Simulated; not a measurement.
# MgC6O6, r2SCAN: a self-consistent calculation at fixed positions

Program: an electronic-structure code (development build), plane waves with its own PAW datasets. The system is an isolated atom, molecule or cluster in a periodic box.

## Input

Lengths are in Å, energies in eV and positions fractional. Keys for the starting density, mixing and convergence are left out.

```yaml
crystal:
  lattice:
    - [16.384189, 0.0, 0.0]
    - [0.0, 16.134351, 0.0]
    - [0.0, 0.0, 16.668645]
  atoms:
    - { symbol: Mg, position: [0.496994665, 0.497287161, 0.500216374] }
    - { symbol: C, position: [0.449800336, 0.616744561, 0.543086372] }
    - { symbol: O, position: [0.424197169, 0.681878981, 0.563095097] }
    - { symbol: C, position: [0.62262121, 0.554549177, 0.49006852] }
    - { symbol: O, position: [0.686729909, 0.585758746, 0.480311547] }
    - { symbol: C, position: [0.549853389, 0.37695999, 0.457940209] }
    - { symbol: O, position: [0.573141869, 0.318121019, 0.432699509] }
    - { symbol: C, position: [0.376719694, 0.439912723, 0.511242173] }
    - { symbol: O, position: [0.313270091, 0.407549845, 0.518016486] }
    - { symbol: C, position: [0.470624077, 0.532906895, 0.373217189] }
    - { symbol: O, position: [0.45850756, 0.55228048, 0.307924017] }
    - { symbol: C, position: [0.527939641, 0.463284651, 0.626264144] }
    - { symbol: O, position: [0.54413763, 0.442174497, 0.692075983] }
kpoints:
  mp_grid: { grid: [1, 1, 1], shift: [0.0, 0.0, 0.0] }
magnetization:
  spin_polarized: false
scf:
  occupations: { method: fermi_dirac }
  lower_state_search: "off"
hamiltonian:
  pseudopotentials: { kind: paw }
  xc: r2scan
basis:
  ecutwfc: 500
```

## Result

- Free energy: -6836.3500 eV per cell, -525.8731 eV per atom (its zero depends on the PAW datasets)
- Energy extrapolated to zero smearing: -6836.1597 eV per cell
- Valence electrons: 70
- k-points at the start of the run: 1
- Spin: not polarised

Electrons near each atom are the smooth valence density's integral over a sphere (radii in Å: Mg 1.40, C 1.06, O 0.95). The spheres may overlap, only waves up to 11 Å⁻¹ are summed, and the values aren't ionic charges.

| Atom | Electrons |
|---|---|
| Mg 1 | 9.36 |
| C 2 | 4.58 |
| O 3 | 5.92 |
| C 4 | 4.58 |
| O 5 | 5.93 |
| C 6 | 4.97 |
| O 7 | 6.06 |
| C 8 | 4.64 |
| O 9 | 5.94 |
| C 10 | 4.73 |
| O 11 | 5.98 |
| C 12 | 4.57 |
| O 13 | 5.92 |

Long-wave Fourier components of the smooth valence density, as its integral over the cell times exp(-iG·r), in electrons:

| h k l | d, Å | Re | Im |
|---|---|---|---|
| 0 0 1 | 16.669 | -57.5 | -0.10 |
| 1 0 0 | 16.384 | -57.1 | -0.25 |
| 0 1 0 | 16.134 | -56.5 | -0.85 |
| 1 0 1 | 11.685 | 45.9 | 0.42 |
| 1 0 -1 | 11.685 | 45.0 | 0.22 |
| 0 1 1 | 11.593 | 45.8 | 0.74 |
| 0 1 -1 | 11.593 | 45.4 | 0.53 |
| 1 1 0 | 11.496 | 46.3 | 0.78 |
| 1 -1 0 | 11.496 | 46.0 | -0.62 |
| 1 1 1 | 9.464 | -34.0 | -0.66 |
| 1 1 -1 | 9.464 | -35.7 | -0.59 |
| 1 -1 1 | 9.464 | -35.9 | 0.23 |
| 1 -1 -1 | 9.464 | -38.0 | 0.52 |
| 0 0 2 | 8.334 | 33.2 | 0.15 |

This state isn't known to be the ground state.
